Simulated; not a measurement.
# Nd4Au2P4O2, PBE: a self-consistent calculation at fixed positions

Program: an electronic-structure code (development build), plane waves with its own PAW datasets. The cell is disordered. It was generated, and needn't be a real material.

## Input

Lengths are in Å, energies in eV and positions fractional. Keys for the starting density, mixing and convergence are left out.

```yaml
crystal:
  lattice:
    - [6.1549, 0.701421, -0.776949]
    - [-0.167617, 5.637227, -0.871074]
    - [-0.2904, -0.3843, 6.939071]
  atoms:
    - { symbol: Nd, position: [0.206121, 0.231556, 0.659642] }
    - { symbol: Nd, position: [0.950379, 0.050876, 0.043666] }
    - { symbol: Nd, position: [0.24171, 0.53581, 0.113695] }
    - { symbol: Nd, position: [0.754933, 0.617461, 0.215428] }
    - { symbol: Au, position: [0.528283, 0.409236, 0.470626] }
    - { symbol: Au, position: [0.417431, 0.929065, 0.968933] }
    - { symbol: P, position: [0.086448, 0.777717, 0.691419] }
    - { symbol: P, position: [0.77998, 0.316218, 0.750161] }
    - { symbol: P, position: [0.729137, 0.733972, 0.687156] }
    - { symbol: P, position: [0.4305, 0.903252, 0.401675] }
    - { symbol: O, position: [0.710252, 0.064277, 0.487978] }
    - { symbol: O, position: [0.957328, 0.978048, 0.396266] }
kpoints:
  mp_grid: { grid: [3, 3, 3], shift: [0.0, 0.0, 0.5] }
magnetization:
  spin_polarized: false
scf:
  occupations: { method: fermi_dirac }
  lower_state_search: "off"
hamiltonian:
  pseudopotentials: { kind: paw }
  xc: pbe
basis:
  ecutwfc: 420
```

## Result

- Free energy: -59772.6014 eV per cell, -4981.0501 eV per atom (its zero depends on the PAW datasets)
- Energy extrapolated to zero smearing: -59771.5506 eV per cell
- Valence electrons: 126
- k-points at the start of the run: 14
- Spin: not polarised

Electrons near each atom are the smooth valence density's integral over a sphere (radii in Å: Nd 1.40, Au 1.40, P 1.39, O 0.95). The spheres may overlap, only waves up to 11 Å⁻¹ are summed, and the values aren't ionic charges.

| Atom | Electrons |
|---|---|
| Nd 1 | 11.64 |
| Nd 2 | 11.67 |
| Nd 3 | 11.70 |
| Nd 4 | 11.67 |
| Au 5 | 18.11 |
| Au 6 | 17.86 |
| P 7 | 4.55 |
| P 8 | 4.65 |
| P 9 | 4.57 |
| P 10 | 4.55 |
| O 11 | 5.56 |
| O 12 | 5.50 |

Long-wave Fourier components of the smooth valence density, as the integral over the cell of the density times exp(-iG·r), in electrons:

| h k l | d, Å | Re | Im |
|---|---|---|---|
| 0 0 1 | 6.725 | -0.06 | -6.74 |
| 1 0 0 | 6.136 | -12.2 | -2.01 |
| 0 1 0 | 5.572 | 6.33 | -1.46 |
| 1 0 -1 | 4.929 | -0.98 | -14.3 |
| 0 1 -1 | 4.763 | 3.76 | 6.76 |
| 1 1 0 | 4.273 | 6.70 | -3.37 |
| 1 0 1 | 4.219 | 17.2 | -11.8 |
| 1 1 -1 | 4.112 | -17.4 | -6.33 |
| 1 -1 0 | 3.992 | 13.5 | -0.48 |
| 0 1 1 | 3.935 | 23.1 | 25.8 |
| 1 -1 1 | 3.490 | -19.5 | 6.70 |
| 1 -1 -1 | 3.378 | -21.5 | 17.2 |
| 0 0 2 | 3.362 | 22.4 | -7.34 |
| 1 1 1 | 3.250 | -5.63 | -21.9 |

This state isn't known to be the ground state. Spin polarisation was switched off, and a magnetic state may lie much lower.
